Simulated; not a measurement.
# SbN3, a composed functional: a self-consistent calculation at fixed positions

Program: an electronic-structure code (development build), plane waves with its own PAW datasets. The system is an isolated atom, molecule or cluster in a periodic box.

## Input

Lengths are in Å, energies in eV and positions fractional. Keys for the starting density, mixing and convergence are left out.

```yaml
crystal:
  lattice:
    - [10.821827, 0.0, 0.0]
    - [0.0, 10.821827, 0.0]
    - [0.0, 0.0, 10.821827]
  atoms:
    - { symbol: Sb, position: [0.5, 0.5, 0.5] }
    - { symbol: "N", position: [0.651430842, 0.5, 0.562210336] }
    - { symbol: "N", position: [0.424284579, 0.631142956, 0.562210336] }
    - { symbol: "N", position: [0.424284579, 0.368857044, 0.562210336] }
kpoints:
  mp_grid: { grid: [1, 1, 1], shift: [0.0, 0.0, 0.0] }
magnetization:
  spin_polarized: false
scf:
  occupations: { method: fermi_dirac, width: 0.045 }
  lower_state_search: "off"
hamiltonian:
  pseudopotentials: { kind: paw }
  xc: { exchange: { pbe: 0.42, rpbe: 0.58 }, correlation: lyp }
basis:
  ecutwfc: 420
```

## Result

- Free energy: -7626.2302 eV per cell, -1906.5575 eV per atom (its zero depends on the PAW datasets)
- Energy extrapolated to zero smearing: -7626.1624 eV per cell
- Valence electrons: 30
- k-points at the start of the run: 1
- Spin: not polarised

Electrons near each atom are the smooth valence density's integral over a sphere (radii in Å: Sb 1.40, N 1.02). The spheres may overlap, only waves up to 11 Å⁻¹ are summed, and the values aren't ionic charges.

| Atom | Electrons |
|---|---|
| Sb 1 | 14.59 |
| N 2 | 4.61 |
| N 3 | 4.61 |
| N 4 | 4.61 |

Long-wave Fourier components of the smooth valence density, as its integral over the cell times exp(-iG·r), in electrons:

| h k l | d, Å | Re | Im |
|---|---|---|---|
| 0 0 1 | 10.822 | -27.6 | 5.85 |
| 0 1 0 | 10.822 | -25.5 | 0.00 |
| 1 0 0 | 10.822 | -25.5 | -0.53 |
| 0 1 1 | 7.652 | 23.6 | -4.41 |
| 0 1 -1 | 7.652 | 23.6 | 4.41 |
| 1 0 1 | 7.652 | 23.8 | -3.95 |
| 1 0 -1 | 7.652 | 23.4 | 4.88 |
| 1 1 0 | 7.652 | 21.6 | -0.96 |
| 1 -1 0 | 7.652 | 21.6 | -0.96 |
| 1 1 1 | 6.248 | -19.8 | 4.06 |
| 1 1 -1 | 6.248 | -20.5 | -2.36 |
| 1 -1 1 | 6.248 | -19.8 | 4.06 |
| 1 -1 -1 | 6.248 | -20.5 | -2.36 |
| 0 0 2 | 5.411 | 21.6 | -9.60 |

This state isn't known to be the ground state.
